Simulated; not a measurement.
# Fe2Ni2As2, a composed functional: a self-consistent calculation at fixed positions

Program: an electronic-structure code (development build), plane waves with its own PAW datasets. The cell is a known structure type with other elements put in, at an estimated volume. It was generated, and needn't be a real material.

## Input

Lengths are in Å, energies in eV and positions fractional. Keys for the starting density, mixing and convergence are left out.

```yaml
crystal:
  lattice:
    - [3.501044, 0.0, 0.0]
    - [0.0, 3.501044, 0.0]
    - [0.0, 0.0, 6.07273]
  atoms:
    - { symbol: Fe, position: [0.75, 0.25, 0.0], spin: 4.0 }
    - { symbol: Fe, position: [0.25, 0.75, 0.0], spin: 4.0 }
    - { symbol: Ni, position: [0.25, 0.25, 0.3604], spin: 2.0 }
    - { symbol: Ni, position: [0.75, 0.75, 0.6396], spin: 2.0 }
    - { symbol: As, position: [0.25, 0.25, 0.7508], spin: 0.0 }
    - { symbol: As, position: [0.75, 0.75, 0.2492], spin: 0.0 }
kpoints:
  mp_grid: { grid: [5, 5, 3], shift: [0, 0, 0] }
magnetization:
  spin_polarized: true
scf:
  occupations: { method: fermi_dirac }
hamiltonian:
  pseudopotentials: { kind: paw }
  xc:
    exchange: hjs_pbesol
    correlation: pbesol
    exx: { coeff: 0.233, omega: 0.262 }
basis:
  ecutwfc: 420
```

## Result

- Free energy: -30187.9387 eV per cell, -5031.3231 eV per atom (its zero depends on the PAW datasets)
- Energy extrapolated to zero smearing: -30187.9080 eV per cell
- Valence electrons: 98
- k-points at the start of the run: 12
- Spin: collinear
- Total spin moment of the cell: about 3.0 μB

Electrons near each atom are the smooth valence density's integral over a sphere (radii in Å: Fe 1.40, Ni 1.38, As 1.40). The spheres may overlap, only waves up to 11 Å⁻¹ are summed, and the values aren't ionic charges. The spin moments are the program's own, from other spheres that don't overlap.

| Atom | Electrons | Spin moment, μB |
|---|---|---|
| Fe 1 | 16.41 | 2.37 |
| Fe 2 | 16.41 | 2.37 |
| Ni 3 | 17.72 | -0.70 |
| Ni 4 | 17.72 | -0.70 |
| As 5 | 14.78 | -0.12 |
| As 6 | 14.78 | -0.12 |

Long-wave Fourier components of the smooth valence density, as the integral over the cell of the density times exp(-iG·r), in electrons:

| h k l | d, Å | Re | Im |
|---|---|---|---|
| 0 0 1 | 6.073 | 7.98 | 0.00 |
| 0 0 2 | 3.036 | -2.16 | 0.00 |
| 0 1 1 | 3.033 | -0.87 | 0.00 |
| 0 1 -1 | 3.033 | 0.87 | 0.00 |
| 1 0 1 | 3.033 | -0.87 | 0.00 |
| 1 0 -1 | 3.033 | 0.87 | 0.00 |
| 1 1 0 | 2.476 | -21.8 | 0.00 |
| 1 -1 0 | 2.476 | 21.8 | 0.00 |
| 0 1 2 | 2.294 | 23.2 | 0.00 |
| 0 1 -2 | 2.294 | -23.2 | 0.00 |
| 1 0 2 | 2.294 | 23.2 | 0.00 |
| 1 0 -2 | 2.294 | -23.2 | 0.00 |
| 1 1 1 | 2.292 | 33.8 | 0.00 |
| 1 1 -1 | 2.292 | 33.8 | 0.00 |

This state isn't known to be the ground state.
